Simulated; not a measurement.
# Au2Ir2O6, r2SCAN: a self-consistent calculation at fixed positions

Program: an electronic-structure code (development build), plane waves with its own PAW datasets. The cell is a known structure type with other elements put in, then strained and with its atoms displaced. It was generated, and needn't be a real material.

## Input

Lengths are in Å, energies in eV and positions fractional. Keys for the starting density, mixing and convergence are left out.

```yaml
crystal:
  lattice:
    - [-2.635222, 3.865088, 2.717587]
    - [5.271062, 0.02165, -0.029901]
    - [2.665828, 3.850149, -2.666012]
  atoms:
    - { symbol: Au, position: [0.258749, 0.994422, 0.234286] }
    - { symbol: Au, position: [0.784055, 0.047604, 0.74508] }
    - { symbol: Ir, position: [0.511563, 0.588841, 0.473299] }
    - { symbol: Ir, position: [0.004027, 0.501276, 0.009559] }
    - { symbol: O, position: [0.706443, 0.442008, 0.822911] }
    - { symbol: O, position: [0.31878, 0.547616, 0.231647] }
    - { symbol: O, position: [0.200217, 0.452183, 0.759594] }
    - { symbol: O, position: [0.806296, 0.031455, 0.23851] }
    - { symbol: O, position: [0.796504, 0.497376, 0.279006] }
    - { symbol: O, position: [0.242021, 0.031621, 0.713371] }
kpoints:
  mp_grid: { grid: [4, 5, 4], shift: [0.0, 0.0, 0.5] }
magnetization:
  spin_polarized: false
scf:
  occupations: { method: gaussian, width: 0.0332 }
  lower_state_search: "off"
hamiltonian:
  pseudopotentials: { kind: paw }
  xc: r2scan
basis:
  ecutwfc: 500
```

## Result

- Free energy: -53617.7914 eV per cell, -5361.7791 eV per atom (its zero depends on the PAW datasets)
- Energy extrapolated to zero smearing: -53617.7892 eV per cell
- Valence electrons: 108
- k-points at the start of the run: 40
- Spin: not polarised

Electrons near each atom are the smooth valence density's integral over a sphere (radii in Å: Au 1.40, Ir 1.40, O 0.95). The spheres may overlap, only waves up to 11 Å⁻¹ are summed, and the values aren't ionic charges.

| Atom | Electrons |
|---|---|
| Au 1 | 17.69 |
| Au 2 | 17.69 |
| Ir 3 | 17.45 |
| Ir 4 | 17.38 |
| O 5 | 5.72 |
| O 6 | 5.89 |
| O 7 | 5.89 |
| O 8 | 6.09 |
| O 9 | 5.77 |
| O 10 | 5.67 |

Long-wave Fourier components of the smooth valence density, as its integral over the cell times exp(-iG·r), in electrons:

| h k l | d, Å | Re | Im |
|---|---|---|---|
| 1 0 0 | 4.426 | 3.92 | 0.23 |
| 0 0 1 | 4.370 | 2.61 | -3.29 |
| 0 1 1 | 4.369 | 6.71 | -4.24 |
| 1 -1 0 | 4.335 | -3.45 | 6.29 |
| 1 0 1 | 3.857 | 4.93 | 3.53 |
| 1 -1 -1 | 3.777 | -4.59 | -5.82 |
| 0 1 0 | 3.735 | -3.73 | -1.14 |
| 1 1 1 | 2.704 | -28.7 | 5.32 |
| 2 -1 0 | 2.704 | -30.5 | -1.95 |
| 0 1 2 | 2.694 | -30.4 | -0.87 |
| 1 0 -1 | 2.676 | 28.8 | -4.00 |
| 1 -1 1 | 2.663 | -28.7 | -4.44 |
| 1 -2 -1 | 2.635 | 25.9 | 9.17 |
| 2 0 1 | 2.330 | 7.09 | -2.25 |

This state isn't known to be the ground state.
